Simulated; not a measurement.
# Mg4Pt2Si2, PBE: a self-consistent calculation at fixed positions

Program: an electronic-structure code (development build), plane waves with its own PAW datasets. The cell is strained, with displaced atoms. It was generated, and needn't be a real material.

## Input

Lengths are in Å, energies in eV and positions fractional. Keys for the starting density, mixing and convergence are left out.

```yaml
crystal:
  lattice:
    - [2.19587, 3.764515, -0.058936]
    - [-2.053862, 3.682526, 0.003428]
    - [-0.125227, -0.064352, 8.65607]
  atoms:
    - { symbol: Mg, position: [0.347483, 0.316627, 0.583866] }
    - { symbol: Mg, position: [0.681834, 0.663772, 0.082659] }
    - { symbol: Mg, position: [0.316346, 0.339491, 0.927371] }
    - { symbol: Mg, position: [0.665084, 0.684193, 0.41673] }
    - { symbol: Pt, position: [0.349341, 0.332273, 0.259159] }
    - { symbol: Pt, position: [0.692029, 0.639727, 0.737952] }
    - { symbol: Si, position: [0.989633, 0.986541, 0.248578] }
    - { symbol: Si, position: [0.983583, 0.009415, 0.751087] }
kpoints:
  mp_grid: { grid: [5, 5, 2], shift: [0.0, 0.5, 0.5] }
magnetization:
  spin_polarized: false
scf:
  occupations: { method: fermi_dirac }
  lower_state_search: "off"
hamiltonian:
  pseudopotentials: { kind: paw }
  xc: pbe
basis:
  ecutwfc: 420
```

## Result

- Free energy: -34017.3496 eV per cell, -4252.1687 eV per atom (its zero depends on the PAW datasets)
- Energy extrapolated to zero smearing: -34017.3183 eV per cell
- Valence electrons: 84
- k-points at the start of the run: 25
- Spin: not polarised

Electrons near each atom are the smooth valence density's integral over a sphere (radii in Å: Mg 1.40, Pt 1.40, Si 1.40). The spheres may overlap, only waves up to 11 Å⁻¹ are summed, and the values aren't ionic charges.

| Atom | Electrons |
|---|---|
| Mg 1 | 9.14 |
| Mg 2 | 9.08 |
| Mg 3 | 9.05 |
| Mg 4 | 9.16 |
| Pt 5 | 17.22 |
| Pt 6 | 17.23 |
| Si 7 | 3.55 |
| Si 8 | 3.57 |

Long-wave Fourier components of the smooth valence density, as the integral over the cell of the density times exp(-iG·r), in electrons:

| h k l | d, Å | Re | Im |
|---|---|---|---|
| 0 0 1 | 8.653 | -1.88 | -0.52 |
| 0 0 2 | 4.326 | -14.9 | -1.13 |
| 1 0 0 | 3.750 | -23.5 | 2.20 |
| 1 1 0 | 3.721 | -25.5 | 1.24 |
| 0 1 0 | 3.629 | -25.3 | -1.13 |
| 1 0 -1 | 3.482 | 11.1 | -3.60 |
| 1 1 -1 | 3.436 | -9.20 | 0.47 |
| 1 1 1 | 3.401 | 10.0 | -0.27 |
| 1 0 1 | 3.401 | -5.98 | 1.91 |
| 0 1 1 | 3.368 | -7.31 | -1.85 |
| 0 1 -1 | 3.326 | 5.73 | 1.36 |
| 0 0 3 | 2.884 | 5.66 | -0.03 |
| 1 0 -2 | 2.880 | -1.86 | -2.43 |
| 1 1 -2 | 2.841 | 1.24 | -0.06 |

This state isn't known to be the ground state.
